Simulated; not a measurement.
# KRu2, RPBE: a self-consistent calculation at fixed positions

Program: an electronic-structure code (development build), plane waves with its own PAW datasets. The cell is a known structure type with other elements put in, at an estimated volume. It was generated, and needn't be a real material.

## Input

Lengths are in Å, energies in eV and positions fractional. Keys for the starting density, mixing and convergence are left out.

```yaml
crystal:
  lattice:
    - [0.0, 3.6598859, 0.0]
    - [3.6598859, 0.0, 0.0]
    - [1.82994245, 1.82994245, -4.56936878]
  atoms:
    - { symbol: K, position: [0.0, 0.0, 0.0] }
    - { symbol: Ru, position: [0.333, 0.333, 0.334] }
    - { symbol: Ru, position: [0.667, 0.667, 0.666] }
kpoints:
  mp_grid: { grid: [5, 5, 4], shift: [0.5, 0.5, 0.5] }
magnetization:
  spin_polarized: false
scf:
  occupations: { method: fermi_dirac, width: 0.0288 }
  lower_state_search: "off"
hamiltonian:
  pseudopotentials: { kind: paw }
  xc: rpbe
basis:
  ecutwfc: 420
```

## Result

- Free energy: -13308.1921 eV per cell, -4436.0640 eV per atom (its zero depends on the PAW datasets)
- Energy extrapolated to zero smearing: -13308.1796 eV per cell
- Valence electrons: 41
- k-points at the start of the run: 30
- Spin: not polarised

Electrons near each atom are the smooth valence density's integral over a sphere (radii in Å: K 1.40, Ru 1.40). The spheres may overlap, only waves up to 11 Å⁻¹ are summed, and the values aren't ionic charges.

| Atom | Electrons |
|---|---|
| K 1 | 8.13 |
| Ru 2 | 14.73 |
| Ru 3 | 14.73 |

Long-wave Fourier components of the smooth valence density, as its integral over the cell times exp(-iG·r), in electrons:

| h k l | d, Å | Re | Im |
|---|---|---|---|
| 0 0 1 | 4.569 | -6.09 | 0.00 |
| 0 1 0 | 3.398 | -5.04 | 0.00 |
| 0 1 1 | 3.398 | -5.04 | 0.00 |
| 1 0 0 | 3.398 | -5.04 | 0.00 |
| 1 0 1 | 3.398 | -5.04 | 0.00 |
| 1 -1 0 | 2.588 | 20.9 | 0.00 |
| 1 1 1 | 2.588 | 20.9 | 0.00 |
| 0 1 -1 | 2.341 | 18.4 | 0.00 |
| 1 0 -1 | 2.341 | 18.4 | 0.00 |
| 0 1 2 | 2.341 | 18.4 | 0.00 |
| 1 0 2 | 2.341 | 18.4 | 0.00 |
| 0 0 2 | 2.285 | -3.11 | 0.00 |
| 1 -1 1 | 2.252 | -3.31 | 0.00 |
| 1 -1 -1 | 2.252 | -3.31 | 0.00 |

This state isn't known to be the ground state.
